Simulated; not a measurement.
# Br4Cu4Se4Hg4, PBE: a self-consistent calculation at fixed positions

Program: an electronic-structure code (development build), plane waves with its own PAW datasets. The cell is a slab in vacuum. It was generated, and needn't be a real material.

## Input

Lengths are in Å, energies in eV and positions fractional. Keys for the starting density, mixing and convergence are left out.

```yaml
crystal:
  lattice:
    - [9.259355, 0.0, 0.0]
    - [-0.030112, 10.201544, 0.0]
    - [0.0, 0.0, 19.16563002]
  atoms:
    - { symbol: Br, position: [0.475729, 0.235856, 0.55116984] }
    - { symbol: Br, position: [0.554861, 0.76912, 0.57214809] }
    - { symbol: Cu, position: [0.233771, 0.094664, 0.54387814] }
    - { symbol: Cu, position: [0.230873, 0.392923, 0.54470354] }
    - { symbol: Cu, position: [0.800185, 0.615518, 0.54785302] }
    - { symbol: Cu, position: [0.790444, 0.88137, 0.55399789] }
    - { symbol: Br, position: [0.035202, 0.249853, 0.55829685] }
    - { symbol: Br, position: [0.000103, 0.745516, 0.53303352] }
    - { symbol: Se, position: [0.755998, 0.015574, 0.42896303] }
    - { symbol: Se, position: [0.748841, 0.472155, 0.44239429] }
    - { symbol: Se, position: [0.225646, 0.478686, 0.45242608] }
    - { symbol: Se, position: [0.272458, 0.964872, 0.42812308] }
    - { symbol: Hg, position: [0.811838, 0.215252, 0.43967801] }
    - { symbol: Hg, position: [0.203623, 0.769586, 0.44012643] }
    - { symbol: Hg, position: [0.527971, 0.998289, 0.42785191] }
    - { symbol: Hg, position: [0.531025, 0.453032, 0.43042335] }
kpoints:
  mp_grid: { grid: [2, 2, 1], shift: [0.5, 0.5, 0.0] }
magnetization:
  spin_polarized: false
scf:
  occupations: { method: fermi_dirac }
hamiltonian:
  pseudopotentials: { kind: paw }
  xc: pbe
basis:
  ecutwfc: 420
efield:
  axis: 3
  dipole_correction: true
```

## Result

- Free energy: -114757.3270 eV per cell, -7172.3329 eV per atom (its zero depends on the PAW datasets)
- Energy extrapolated to zero smearing: -114757.3259 eV per cell
- Valence electrons: 248
- k-points at the start of the run: 2
- Spin: not polarised

Electrons near each atom are the smooth valence density's integral over a sphere (radii in Å: Br 1.40, Cu 1.40, Se 1.40, Hg 1.40). The spheres may overlap, only waves up to 11 Å⁻¹ are summed, and the values aren't ionic charges.

| Atom | Electrons |
|---|---|
| Br 1 | 6.03 |
| Br 2 | 6.02 |
| Cu 3 | 18.18 |
| Cu 4 | 18.90 |
| Cu 5 | 18.29 |
| Cu 6 | 18.23 |
| Br 7 | 6.12 |
| Br 8 | 6.20 |
| Se 9 | 15.96 |
| Se 10 | 15.67 |
| Se 11 | 15.28 |
| Se 12 | 15.62 |
| Hg 13 | 18.83 |
| Hg 14 | 18.86 |
| Hg 15 | 18.94 |
| Hg 16 | 18.92 |

Long-wave Fourier components of the smooth valence density, as the integral over the cell of the density times exp(-iG·r), in electrons:

| h k l | d, Å | Re | Im |
|---|---|---|---|
| 0 0 1 | 19.166 | -228 | -24.2 |
| 0 1 0 | 10.201 | 8.87 | -5.01 |
| 0 0 2 | 9.583 | 175 | 40.8 |
| 1 0 0 | 9.259 | -9.32 | 5.07 |
| 0 1 1 | 9.005 | -10.9 | -0.27 |
| 0 1 -1 | 9.005 | -2.06 | 9.91 |
| 1 0 1 | 8.337 | 9.12 | 10.7 |
| 1 0 -1 | 8.337 | 4.20 | -17.9 |
| 0 1 2 | 6.985 | 8.05 | 3.83 |
| 0 1 -2 | 6.985 | -7.51 | -12.4 |
| 1 -1 0 | 6.866 | 4.00 | -6.37 |
| 1 1 0 | 6.846 | -13.4 | 8.40 |
| 1 0 2 | 6.659 | -4.15 | -25.6 |
| 1 0 -2 | 6.659 | 4.63 | 25.0 |

This state isn't known to be the ground state.
